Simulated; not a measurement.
# As2Mn2Rb2, PBE: a self-consistent calculation at fixed positions

Program: an electronic-structure code (development build), plane waves with its own PAW datasets. The cell is a slab in vacuum. It was generated, and needn't be a real material.

## Input

Lengths are in Å, energies in eV and positions fractional. Keys for the starting density, mixing and convergence are left out.

```yaml
crystal:
  lattice:
    - [4.491308, 0.0, 0.0]
    - [-0.035954, -8.099429, 0.0]
    - [0.0, 0.0, 19.48292236]
  atoms:
    - { symbol: As, position: [0.003803, 0.176792, 0.54695974] }
    - { symbol: As, position: [0.513302, 0.829988, 0.4476317] }
    - { symbol: Mn, position: [0.997267, 0.997494, 0.43627952], spin: 4.5 }
    - { symbol: Mn, position: [0.528469, 0.00758, 0.56372048], spin: 4.5 }
    - { symbol: Rb, position: [0.968799, 0.630392, 0.5572216] }
    - { symbol: Rb, position: [0.51319, 0.38139, 0.43905514] }
kpoints:
  mp_grid: { grid: [4, 3, 1], shift: [0.5, 0.0, 0.0] }
magnetization:
  spin_polarized: true
scf:
  occupations: { method: fermi_dirac }
hamiltonian:
  pseudopotentials: { kind: paw }
  xc: pbe
efield:
  axis: 3
  dipole_correction: true
  amplitude: 0.235
basis:
  ecutwfc: 420
```

## Result

- Free energy: -24043.6546 eV per cell, -4007.2758 eV per atom (its zero depends on the PAW datasets)
- Energy extrapolated to zero smearing: -24043.6306 eV per cell
- Valence electrons: 78
- k-points at the start of the run: 6
- Spin: collinear
- Total spin moment of the cell: about -0.1 μB

Electrons near each atom are the smooth valence density's integral over a sphere (radii in Å: As 1.40, Mn 1.40, Rb 1.40). The spheres may overlap, only waves up to 11 Å⁻¹ are summed, and the values aren't ionic charges. The spin moments are the program's own, from other spheres that don't overlap.

| Atom | Electrons | Spin moment, μB |
|---|---|---|
| As 1 | 14.02 | 0.01 |
| As 2 | 14.00 | -0.02 |
| Mn 3 | 13.93 | 3.98 |
| Mn 4 | 13.89 | -4.01 |
| Rb 5 | 7.46 | -0.01 |
| Rb 6 | 7.46 | 0.00 |

Long-wave Fourier components of the smooth valence density, as the integral over the cell of the density times exp(-iG·r), in electrons:

| h k l | d, Å | Re | Im |
|---|---|---|---|
| 0 0 1 | 19.483 | -72.0 | -0.74 |
| 0 0 2 | 9.742 | 55.5 | 1.16 |
| 0 1 0 | 8.099 | 30.4 | -0.32 |
| 0 1 1 | 7.479 | -23.7 | 0.24 |
| 0 1 -1 | 7.479 | -32.4 | 0.53 |
| 0 0 3 | 6.494 | -32.8 | -1.10 |
| 0 1 2 | 6.228 | 13.3 | -0.31 |
| 0 1 -2 | 6.228 | 29.8 | -0.83 |
| 0 1 3 | 5.067 | -1.19 | 0.48 |
| 0 1 -3 | 5.067 | -23.4 | 1.13 |
| 0 0 4 | 4.871 | 8.63 | 0.59 |
| 1 0 0 | 4.491 | 0.15 | 4.85 |
| 1 0 1 | 4.377 | -0.88 | -2.02 |
| 1 0 -1 | 4.377 | 0.25 | -6.90 |

This state isn't known to be the ground state.
